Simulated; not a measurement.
# Cr2Cl2O2, r2SCAN: a self-consistent calculation at fixed positions

Program: an electronic-structure code (development build), plane waves with its own PAW datasets. The cell is a known structure type with other elements put in, at an estimated volume. It was generated, and needn't be a real material.

## Input

Lengths are in Å, energies in eV and positions fractional. Keys for the starting density, mixing and convergence are left out.

```yaml
crystal:
  lattice:
    - [3.75757159, 0.0, 0.0]
    - [0.0, 7.66544661, 0.0]
    - [0.0, 0.0, 3.30666332]
  atoms:
    - { symbol: Cr, position: [0.0, 0.097, 0.5] }
    - { symbol: Cr, position: [0.5, 0.903, 0.0] }
    - { symbol: Cl, position: [0.0, 0.305, 0.0] }
    - { symbol: Cl, position: [0.5, 0.695, 0.5] }
    - { symbol: O, position: [0.0, 0.917, 0.0] }
    - { symbol: O, position: [0.5, 0.083, 0.5] }
kpoints:
  mp_grid: { grid: [5, 3, 5], shift: [0.5, 0.5, 0.0] }
magnetization:
  spin_polarized: true
scf:
  occupations: { method: fermi_dirac }
hamiltonian:
  pseudopotentials: { kind: paw }
  xc: r2scan
basis:
  ecutwfc: 500
```

## Result

- Free energy: -10075.7240 eV per cell, -1679.2873 eV per atom (its zero depends on the PAW datasets)
- Energy extrapolated to zero smearing: -10075.7239 eV per cell
- Valence electrons: 54
- k-points at the start of the run: 38 (the crystal's symmetry wasn't imposed)
- Spin: collinear
- Total spin moment of the cell: about 0.0 μB

Electrons near each atom are the smooth valence density's integral over a sphere (radii in Å: Cr 1.40, Cl 1.28, O 0.95). The spheres may overlap, only waves up to 11 Å⁻¹ are summed, and the values aren't ionic charges. The spin moments are the program's own, from other spheres that don't overlap.

| Atom | Electrons | Spin moment, μB |
|---|---|---|
| Cr 1 | 13.98 | 2.29 |
| Cr 2 | 13.98 | -2.29 |
| Cl 3 | 6.30 | -0.01 |
| Cl 4 | 6.30 | 0.01 |
| O 5 | 5.81 | -0.07 |
| O 6 | 5.81 | 0.07 |

Long-wave Fourier components of the smooth valence density, as its integral over the cell times exp(-iG·r), in electrons:

| h k l | d, Å | Re | Im |
|---|---|---|---|
| 0 1 0 | 7.665 | 26.8 | 0.00 |
| 0 2 0 | 3.833 | 5.20 | 0.00 |
| 1 1 0 | 3.374 | 0.00 | -14.1 |
| 1 -1 0 | 3.374 | 0.00 | 14.1 |
| 0 1 1 | 3.036 | 0.00 | 8.44 |
| 0 1 -1 | 3.036 | 0.00 | 8.44 |
| 1 2 0 | 2.683 | 0.00 | -5.42 |
| 1 -2 0 | 2.683 | 0.00 | 5.42 |
| 0 3 0 | 2.555 | 0.34 | 0.00 |
| 0 2 1 | 2.504 | 0.00 | 25.4 |
| 0 2 -1 | 2.504 | 0.00 | 25.4 |
| 1 0 1 | 2.482 | -3.36 | 0.00 |
| 1 0 -1 | 2.482 | -3.36 | 0.00 |
| 1 1 1 | 2.362 | -7.78 | 0.00 |

This state isn't known to be the ground state.
